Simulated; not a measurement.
# CdNiCl6, PBE with spin-orbit coupling: a self-consistent calculation at fixed positions

Program: an electronic-structure code (development build), plane waves with its own PAW datasets. The cell is a known structure type with other elements put in, at an estimated volume. It was generated, and needn't be a real material.

## Input

Lengths are in Å, energies in eV and positions fractional. Keys for the starting density, mixing and convergence are left out.

```yaml
crystal:
  lattice:
    - [3.22504128, 5.5859343, 0.0]
    - [-3.22504128, 5.5859343, 0.0]
    - [0.0, -3.7239562, 5.88748206]
  atoms:
    - { symbol: Cd, position: [0.5, 0.5, 0.5] }
    - { symbol: Ni, position: [0.0, 0.0, 0.0], spin: 2, spin_axis: [0.0, -0.53456, 0.84513] }
    - { symbol: Cl, position: [0.22, 0.63, 0.775] }
    - { symbol: Cl, position: [0.925, 0.22, 0.775] }
    - { symbol: Cl, position: [0.63, 0.925, 0.775] }
    - { symbol: Cl, position: [0.78, 0.37, 0.225] }
    - { symbol: Cl, position: [0.075, 0.78, 0.225] }
    - { symbol: Cl, position: [0.37, 0.075, 0.225] }
kpoints:
  mp_grid: { grid: [4, 4, 3], shift: [0.0, 0.0, 0.5] }
magnetization:
  noncollinear: true
  spin_orbit: true
scf:
  occupations: { method: cold, width: 0.2212 }
hamiltonian:
  pseudopotentials: { kind: paw_fr }
  xc: pbe
basis:
  ecutwfc: 420
```

## Result

- Free energy: -20578.1634 eV per cell, -2572.2704 eV per atom (its zero depends on the PAW datasets)
- Energy extrapolated to zero smearing: -20578.1634 eV per cell
- Valence electrons: 80
- k-points at the start of the run: 26
- Spin: spinor wavefunctions, with every site's spin moment under 0.01 μB

Electrons near each atom are the smooth valence density's integral over a sphere (radii in Å: Cd 1.40, Ni 1.38, Cl 1.28). The spheres may overlap, only waves up to 11 Å⁻¹ are summed, and the values aren't ionic charges.

| Atom | Electrons |
|---|---|
| Cd 1 | 18.39 |
| Ni 2 | 17.58 |
| Cl 3 | 6.10 |
| Cl 4 | 6.10 |
| Cl 5 | 6.10 |
| Cl 6 | 6.10 |
| Cl 7 | 6.10 |
| Cl 8 | 6.10 |

Long-wave Fourier components of the smooth valence density, as its integral over the cell times exp(-iG·r), in electrons:

| h k l | d, Å | Re | Im |
|---|---|---|---|
| 0 0 1 | 5.888 | 4.35 | 0.00 |
| 0 1 0 | 5.326 | 3.36 | 0.00 |
| 1 0 0 | 5.326 | 3.36 | 0.00 |
| 1 1 -1 | 5.326 | 3.36 | 0.00 |
| 0 1 -1 | 4.721 | 34.8 | 0.00 |
| 1 0 -1 | 4.721 | 34.8 | 0.00 |
| 1 1 0 | 4.721 | 34.8 | 0.00 |
| 0 1 1 | 3.464 | 27.4 | 0.00 |
| 1 0 1 | 3.464 | 27.4 | 0.00 |
| 1 1 -2 | 3.464 | 27.4 | 0.00 |
| 1 -1 0 | 3.225 | 17.2 | 0.00 |
| 1 2 -1 | 3.225 | 17.2 | 0.00 |
| 2 1 -1 | 3.225 | 17.2 | 0.00 |
| 0 1 -2 | 2.986 | -2.24 | 0.00 |

This state isn't known to be the ground state.
